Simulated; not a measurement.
# Mg2TlLi, r2SCAN: a self-consistent calculation at fixed positions

Program: an electronic-structure code (development build), plane waves with its own PAW datasets. The cell is a known structure type with other elements put in, at an estimated volume, with no exact symmetry. It was generated, and needn't be a real material.

## Input

Lengths are in Å, energies in eV and positions fractional. Keys for the starting density, mixing and convergence are left out.

```yaml
crystal:
  lattice:
    - [-0.01298165, 3.37883152, 3.36853101]
    - [3.40144487, 0.0100746, 3.34547477]
    - [3.43297653, 3.38730694, -0.02145707]
  atoms:
    - { symbol: Mg, position: [0.261228, 0.245743, 0.262728] }
    - { symbol: Mg, position: [0.750169, 0.738097, 0.746823] }
    - { symbol: Tl, position: [0.013432, 0.9826, 0.006258] }
    - { symbol: Li, position: [0.514147, 0.497883, 0.507759] }
kpoints:
  mp_grid: { grid: [5, 5, 5], shift: [0.5, 0.5, 0.0] }
magnetization:
  spin_polarized: false
scf:
  occupations: { method: fermi_dirac }
  lower_state_search: "off"
hamiltonian:
  pseudopotentials: { kind: paw }
  xc: r2scan
basis:
  ecutwfc: 500
```

## Result

- Free energy: -15517.0964 eV per cell, -3879.2741 eV per atom (its zero depends on the PAW datasets)
- Energy extrapolated to zero smearing: -15517.0856 eV per cell
- Valence electrons: 36
- k-points at the start of the run: 63
- Spin: not polarised

Electrons near each atom are the smooth valence density's integral over a sphere (radii in Å: Mg 1.40, Tl 1.40, Li 1.40). The spheres may overlap, only waves up to 11 Å⁻¹ are summed, and the values aren't ionic charges.

| Atom | Electrons |
|---|---|
| Mg 1 | 8.92 |
| Mg 2 | 8.92 |
| Tl 3 | 11.52 |
| Li 4 | 2.63 |

Long-wave Fourier components of the smooth valence density, as its integral over the cell times exp(-iG·r), in electrons:

| h k l | d, Å | Re | Im |
|---|---|---|---|
| 0 0 1 | 3.937 | 5.99 | -0.22 |
| 1 0 0 | 3.924 | 6.19 | -0.54 |
| 1 1 1 | 3.905 | 8.46 | 0.12 |
| 0 1 0 | 3.889 | 6.28 | 0.92 |
| 0 1 1 | 3.423 | -5.02 | 0.17 |
| 1 0 1 | 3.378 | -5.07 | -0.27 |
| 1 1 0 | 3.368 | -5.10 | -0.18 |
| 1 0 -1 | 2.417 | 19.5 | -0.37 |
| 1 1 2 | 2.411 | 19.3 | -1.12 |
| 1 -1 0 | 2.398 | 19.2 | -2.23 |
| 2 1 1 | 2.385 | 19.1 | -1.48 |
| 1 2 1 | 2.385 | 19.1 | 0.75 |
| 0 1 -1 | 2.384 | 19.2 | 1.86 |
| 0 1 2 | 2.069 | 3.89 | 0.24 |

This state isn't known to be the ground state.
